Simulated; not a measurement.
# Na2F2Hg, a composed functional: a self-consistent calculation at fixed positions

Program: an electronic-structure code (development build), plane waves with its own PAW datasets. The cell is disordered. It was generated, and needn't be a real material.

## Input

Lengths are in Å, energies in eV and positions fractional. Keys for the starting density, mixing and convergence are left out.

```yaml
crystal:
  lattice:
    - [4.821714, -0.78847, -0.628089]
    - [0.65135, 3.93823, 0.300422]
    - [-0.251211, 0.862151, 4.418107]
  atoms:
    - { symbol: Na, position: [0.088237, 0.101008, 0.334219] }
    - { symbol: Na, position: [0.626714, 0.61116, 0.47337] }
    - { symbol: F, position: [0.336802, 0.588268, 0.962335] }
    - { symbol: F, position: [0.000704, 0.890029, 0.873802] }
    - { symbol: Hg, position: [0.453396, 0.102252, 0.91396] }
kpoints:
  mp_grid: { grid: [4, 5, 4], shift: [0.5, 0.5, 0.0] }
magnetization:
  spin_polarized: false
scf:
  occupations: { method: fermi_dirac }
  lower_state_search: "off"
hamiltonian:
  pseudopotentials: { kind: paw }
  xc: { exchange: rpw86, correlation: lyp }
basis:
  ecutwfc: 420
```

## Result

- Free energy: -18504.3908 eV per cell, -3700.8782 eV per atom (its zero depends on the PAW datasets)
- Energy extrapolated to zero smearing: -18504.3695 eV per cell
- Valence electrons: 52
- k-points at the start of the run: 40
- Spin: not polarised

Electrons near each atom are the smooth valence density's integral over a sphere (radii in Å: Na 1.40, F 0.96, Hg 1.40). The spheres may overlap, only waves up to 11 Å⁻¹ are summed, and the values aren't ionic charges.

| Atom | Electrons |
|---|---|
| Na 1 | 8.31 |
| Na 2 | 8.35 |
| F 3 | 6.77 |
| F 4 | 6.68 |
| Hg 5 | 18.77 |

Long-wave Fourier components of the smooth valence density, as its integral over the cell times exp(-iG·r), in electrons:

| h k l | d, Å | Re | Im |
|---|---|---|---|
| 1 0 0 | 4.811 | -11.5 | -8.69 |
| 0 0 1 | 4.260 | 12.9 | 6.43 |
| 0 1 0 | 3.869 | 11.8 | -1.50 |
| 1 0 -1 | 3.596 | -9.40 | -3.68 |
| 0 1 1 | 3.319 | 8.03 | 0.00 |
| 1 1 0 | 3.088 | 0.33 | -2.32 |
| 1 -1 0 | 2.947 | 10.1 | -8.06 |
| 1 -1 -1 | 2.909 | -19.7 | 2.33 |
| 1 0 1 | 2.895 | -6.47 | -17.0 |
| 1 1 1 | 2.583 | -14.1 | 13.2 |
| 0 1 -1 | 2.556 | 10.1 | -5.46 |
| 1 1 -1 | 2.424 | 7.31 | 19.3 |
| 2 0 0 | 2.405 | 13.6 | -1.72 |
| 2 0 -1 | 2.319 | 16.0 | 12.2 |

This state isn't known to be the ground state.
